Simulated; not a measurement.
# PtRhRb2F6, a composed functional: a self-consistent calculation at fixed positions

Program: an electronic-structure code (development build), plane waves with its own PAW datasets. The cell is a known structure type with other elements put in, then strained and with its atoms displaced. It was generated, and needn't be a real material.

## Input

Lengths are in Å, energies in eV and positions fractional. Keys for the starting density, mixing and convergence are left out.

```yaml
crystal:
  lattice:
    - [-0.021707, 4.203537, 4.024884]
    - [4.126179, -0.032355, 4.035532]
    - [4.219055, 4.307061, -0.125231]
  atoms:
    - { symbol: Pt, position: [0.509585, 0.505982, 0.513015] }
    - { symbol: Rh, position: [0.988047, 0.007861, 0.020122] }
    - { symbol: Rb, position: [0.24852, 0.22716, 0.254401] }
    - { symbol: Rb, position: [0.778929, 0.73742, 0.746465] }
    - { symbol: F, position: [0.769754, 0.223936, 0.220336] }
    - { symbol: F, position: [0.266328, 0.764963, 0.197996] }
    - { symbol: F, position: [0.224822, 0.773758, 0.758472] }
    - { symbol: F, position: [0.747128, 0.224427, 0.742995] }
    - { symbol: F, position: [0.230778, 0.223241, 0.784636] }
    - { symbol: F, position: [0.752508, 0.730025, 0.264052] }
kpoints:
  mp_grid: { grid: [4, 4, 4], shift: [0.0, 0.5, 0.5] }
magnetization:
  spin_polarized: false
scf:
  occupations: { method: fermi_dirac, width: 0.0395 }
  lower_state_search: "off"
hamiltonian:
  pseudopotentials: { kind: paw }
  xc: { exchange: r2scan, correlation: pbe }
basis:
  ecutwfc: 500
```

## Result

- Free energy: -30363.3482 eV per cell, -3036.3348 eV per atom (its zero depends on the PAW datasets)
- Energy extrapolated to zero smearing: -30363.3393 eV per cell
- Valence electrons: 95
- k-points at the start of the run: 32
- Spin: not polarised

Electrons near each atom are the smooth valence density's integral over a sphere (radii in Å: Pt 1.40, Rh 1.40, Rb 1.40, F 0.96). The spheres may overlap, only waves up to 11 Å⁻¹ are summed, and the values aren't ionic charges.

| Atom | Electrons |
|---|---|
| Pt 1 | 17.04 |
| Rh 2 | 17.09 |
| Rb 3 | 7.49 |
| Rb 4 | 7.50 |
| F 5 | 6.90 |
| F 6 | 6.76 |
| F 7 | 6.78 |
| F 8 | 6.77 |
| F 9 | 6.81 |
| F 10 | 6.82 |

Long-wave Fourier components of the smooth valence density, as its integral over the cell times exp(-iG·r), in electrons:

| h k l | d, Å | Re | Im |
|---|---|---|---|
| 0 0 1 | 4.952 | 3.06 | -0.20 |
| 0 1 0 | 4.806 | 3.61 | 0.06 |
| 1 0 0 | 4.793 | 2.41 | 1.84 |
| 1 1 1 | 4.755 | -0.38 | 1.23 |
| 1 0 1 | 4.269 | 27.6 | -3.54 |
| 0 1 1 | 4.182 | 27.4 | -3.35 |
| 1 1 0 | 4.090 | 27.6 | -3.50 |
| 1 1 2 | 3.012 | 19.3 | -11.7 |
| 0 1 -1 | 3.002 | 19.9 | -0.04 |
| 1 0 -1 | 2.965 | 18.5 | -2.46 |
| 1 -1 0 | 2.964 | 18.7 | -0.85 |
| 2 1 1 | 2.907 | 17.9 | -4.59 |
| 1 2 1 | 2.885 | 17.7 | -3.58 |
| 1 0 2 | 2.601 | -0.90 | -0.26 |

This state isn't known to be the ground state.
